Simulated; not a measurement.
# TeRb2Br6, a composed functional: a self-consistent calculation at fixed positions

Program: an electronic-structure code (development build), plane waves with its own PAW datasets. The cell is a known structure type with other elements put in, at an estimated volume. It was generated, and needn't be a real material.

## Input

Lengths are in Å, energies in eV and positions fractional. Keys for the starting density, mixing and convergence are left out.

```yaml
crystal:
  lattice:
    - [0.0, 5.300164, 5.300164]
    - [5.300164, 0.0, 5.300164]
    - [5.300164, 5.300164, 0.0]
  atoms:
    - { symbol: Te, position: [0.0, 0.0, 0.0] }
    - { symbol: Rb, position: [0.25, 0.25, 0.25] }
    - { symbol: Rb, position: [0.75, 0.75, 0.75] }
    - { symbol: Br, position: [0.76, 0.24, 0.24] }
    - { symbol: Br, position: [0.24, 0.76, 0.24] }
    - { symbol: Br, position: [0.24, 0.76, 0.76] }
    - { symbol: Br, position: [0.76, 0.24, 0.76] }
    - { symbol: Br, position: [0.24, 0.24, 0.76] }
    - { symbol: Br, position: [0.76, 0.76, 0.24] }
kpoints:
  mp_grid: { grid: [3, 3, 3], shift: [0.0, 0.0, 0.0] }
magnetization:
  spin_polarized: false
scf:
  occupations: { method: fermi_dirac }
  lower_state_search: "off"
hamiltonian:
  pseudopotentials: { kind: paw }
  xc: { exchange: { pbe: 0.86, slater: 0.14 }, correlation: lyp }
basis:
  ecutwfc: 420
```

## Result

- Free energy: -30039.1563 eV per cell, -3337.6840 eV per atom (its zero depends on the PAW datasets)
- Energy extrapolated to zero smearing: -30039.1563 eV per cell
- Valence electrons: 76
- k-points at the start of the run: 4
- Spin: not polarised

Electrons near each atom are the smooth valence density's integral over a sphere (radii in Å: Te 1.40, Rb 1.40, Br 1.40). The spheres may overlap, only waves up to 11 Å⁻¹ are summed, and the values aren't ionic charges.

| Atom | Electrons |
|---|---|
| Te 1 | 14.18 |
| Rb 2 | 7.42 |
| Rb 3 | 7.42 |
| Br 4 | 6.13 |
| Br 5 | 6.13 |
| Br 6 | 6.13 |
| Br 7 | 6.13 |
| Br 8 | 6.13 |
| Br 9 | 6.13 |

Long-wave Fourier components of the smooth valence density, as its integral over the cell times exp(-iG·r), in electrons:

| h k l | d, Å | Re | Im |
|---|---|---|---|
| 0 1 0 | 6.120 | 15.7 | 0.00 |
| 1 0 0 | 6.120 | 15.7 | 0.00 |
| 1 1 1 | 6.120 | 15.7 | 0.00 |
| 0 0 1 | 6.120 | 15.7 | 0.00 |
| 0 1 1 | 5.300 | 10.3 | 0.00 |
| 1 0 1 | 5.300 | 10.3 | 0.00 |
| 1 1 0 | 5.300 | 10.3 | 0.00 |
| 0 1 -1 | 3.748 | 13.4 | 0.00 |
| 1 0 -1 | 3.748 | 13.4 | 0.00 |
| 1 1 2 | 3.748 | 13.4 | 0.00 |
| 1 2 1 | 3.748 | 13.4 | 0.00 |
| 1 -1 0 | 3.748 | 13.4 | 0.00 |
| 2 1 1 | 3.748 | 13.4 | 0.00 |
| 0 2 1 | 3.196 | 9.32 | 0.00 |

This state isn't known to be the ground state.
